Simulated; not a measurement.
# Si2P4, a composed functional: a self-consistent calculation at fixed positions

Program: an electronic-structure code (development build), plane waves with its own PAW datasets. The cell is a known structure type with other elements put in, at an estimated volume. It was generated, and needn't be a real material.

## Input

Lengths are in Å, energies in eV and positions fractional. Keys for the starting density, mixing and convergence are left out.

```yaml
crystal:
  lattice:
    - [3.245556, 2.863467, 0.0]
    - [3.245556, -2.863467, 0.0]
    - [2.838993, 0.0, -4.993476]
  atoms:
    - { symbol: Si, position: [0.5, 0.0, 0.0] }
    - { symbol: Si, position: [0.0, 0.5, 0.5] }
    - { symbol: P, position: [0.3148, 0.0842, 0.6639] }
    - { symbol: P, position: [0.9158, 0.6852, 0.8361] }
    - { symbol: P, position: [0.6852, 0.9158, 0.3361] }
    - { symbol: P, position: [0.0842, 0.3148, 0.1639] }
kpoints:
  mp_grid: { grid: [3, 3, 2], shift: [0, 0, 0] }
magnetization:
  spin_polarized: false
scf:
  occupations: { method: fermi_dirac }
hamiltonian:
  pseudopotentials: { kind: paw }
  xc: { exchange: pbesol, correlation: pbesol, exx: { coeff: 0.287 } }
basis:
  ecutwfc: 420
```

## Result

The hybrid ran on the mesh above. Its free energy and density were then corrected to a 5×5×4 mesh, by adding the change that a PBEsol run showed between the two meshes.

- Free energy: -4235.5938 eV per cell, -705.9323 eV per atom (its zero depends on the PAW datasets)
- Valence electrons: 28
- k-points at the start of the run: 8
- Spin: not polarised

Electrons near each atom are the smooth valence density's integral over a sphere (radii in Å: Si 1.40, P 1.39). The spheres may overlap, only waves up to 11 Å⁻¹ are summed, and the values aren't ionic charges.

| Atom | Electrons |
|---|---|
| Si 1 | 3.85 |
| Si 2 | 3.85 |
| P 3 | 4.94 |
| P 4 | 4.94 |
| P 5 | 4.94 |
| P 6 | 4.94 |

Long-wave Fourier components of the smooth valence density, as its integral over the cell times exp(-iG·r), in electrons:

| h k l | d, Å | Re | Im |
|---|---|---|---|
| 0 1 0 | 4.019 | 2.61 | 0.00 |
| 1 0 0 | 4.019 | 2.61 | 0.00 |
| 0 1 1 | 3.866 | -1.59 | 0.00 |
| 1 0 1 | 3.866 | 1.59 | 0.00 |
| 1 -1 0 | 2.864 | -1.05 | 0.00 |
| 1 1 0 | 2.821 | -6.57 | 0.00 |
| 0 1 -1 | 2.701 | 0.75 | 0.00 |
| 1 0 -1 | 2.701 | -0.75 | 0.00 |
| 1 1 2 | 2.620 | -2.04 | 0.00 |
| 0 1 2 | 2.564 | -3.41 | 0.00 |
| 1 0 2 | 2.564 | -3.41 | 0.00 |
| 0 0 2 | 2.497 | -1.11 | 0.00 |
| 1 -1 1 | 2.484 | 3.60 | 0.00 |
| 1 -1 -1 | 2.484 | -3.60 | 0.00 |

This state isn't known to be the ground state.
